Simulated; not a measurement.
# Zn2Br4, r2SCAN: a self-consistent calculation at fixed positions

Program: an electronic-structure code (development build), plane waves with its own PAW datasets. The cell is a known structure type with other elements put in, at an estimated volume, with no exact symmetry. It was generated, and needn't be a real material.

## Input

Lengths are in Å, energies in eV and positions fractional. Keys for the starting density, mixing and convergence are left out.

```yaml
crystal:
  lattice:
    - [5.77403968, 3.39166495, -0.03596396]
    - [-1.95225446, 3.43942587, 0.07581956]
    - [-0.07523046, -2.196944, 5.9648783]
  atoms:
    - { symbol: Zn, position: [0.993345, 0.018952, 0.023315] }
    - { symbol: Zn, position: [0.472975, 0.564397, 0.003883] }
    - { symbol: Br, position: [0.133102, 0.390739, 0.767099] }
    - { symbol: Br, position: [0.611334, 0.854592, 0.774571] }
    - { symbol: Br, position: [0.403647, 0.145011, 0.269374] }
    - { symbol: Br, position: [0.868098, 0.662044, 0.2405] }
kpoints:
  mp_grid: { grid: [3, 5, 3], shift: [0.5, 0.0, 0.0] }
magnetization:
  spin_polarized: false
scf:
  occupations: { method: fermi_dirac, width: 0.0353 }
  lower_state_search: "off"
hamiltonian:
  pseudopotentials: { kind: paw }
  xc: r2scan
basis:
  ecutwfc: 500
```

## Result

- Free energy: -17828.1544 eV per cell, -2971.3591 eV per atom (its zero depends on the PAW datasets)
- Energy extrapolated to zero smearing: -17828.1544 eV per cell
- Valence electrons: 52
- k-points at the start of the run: 23
- Spin: not polarised

Electrons near each atom are the smooth valence density's integral over a sphere (radii in Å: Zn 1.40, Br 1.40). The spheres may overlap, only waves up to 11 Å⁻¹ are summed, and the values aren't ionic charges.

| Atom | Electrons |
|---|---|
| Zn 1 | 10.85 |
| Zn 2 | 11.08 |
| Br 3 | 6.09 |
| Br 4 | 6.13 |
| Br 5 | 6.09 |
| Br 6 | 6.11 |

Long-wave Fourier components of the smooth valence density, as its integral over the cell times exp(-iG·r), in electrons:

| h k l | d, Å | Re | Im |
|---|---|---|---|
| 1 0 0 | 6.569 | -1.31 | -0.97 |
| 0 0 1 | 5.993 | 22.2 | -1.85 |
| 1 0 -1 | 4.928 | -0.88 | 0.38 |
| 1 0 1 | 4.053 | 1.56 | -1.59 |
| 0 1 0 | 3.798 | 0.39 | 3.50 |
| 0 1 -1 | 3.710 | 0.62 | 5.48 |
| 1 1 -1 | 3.348 | 14.8 | -1.30 |
| 1 -1 0 | 3.347 | 16.8 | 6.32 |
| 2 0 0 | 3.284 | 18.0 | 3.48 |
| 1 1 0 | 3.232 | 4.28 | -1.30 |
| 2 0 -1 | 3.149 | 4.11 | 4.68 |
| 1 -1 1 | 3.124 | 3.78 | 4.96 |
| 0 0 2 | 2.997 | 5.38 | -1.01 |
| 1 0 -2 | 2.951 | -0.24 | 1.77 |

This state isn't known to be the ground state.
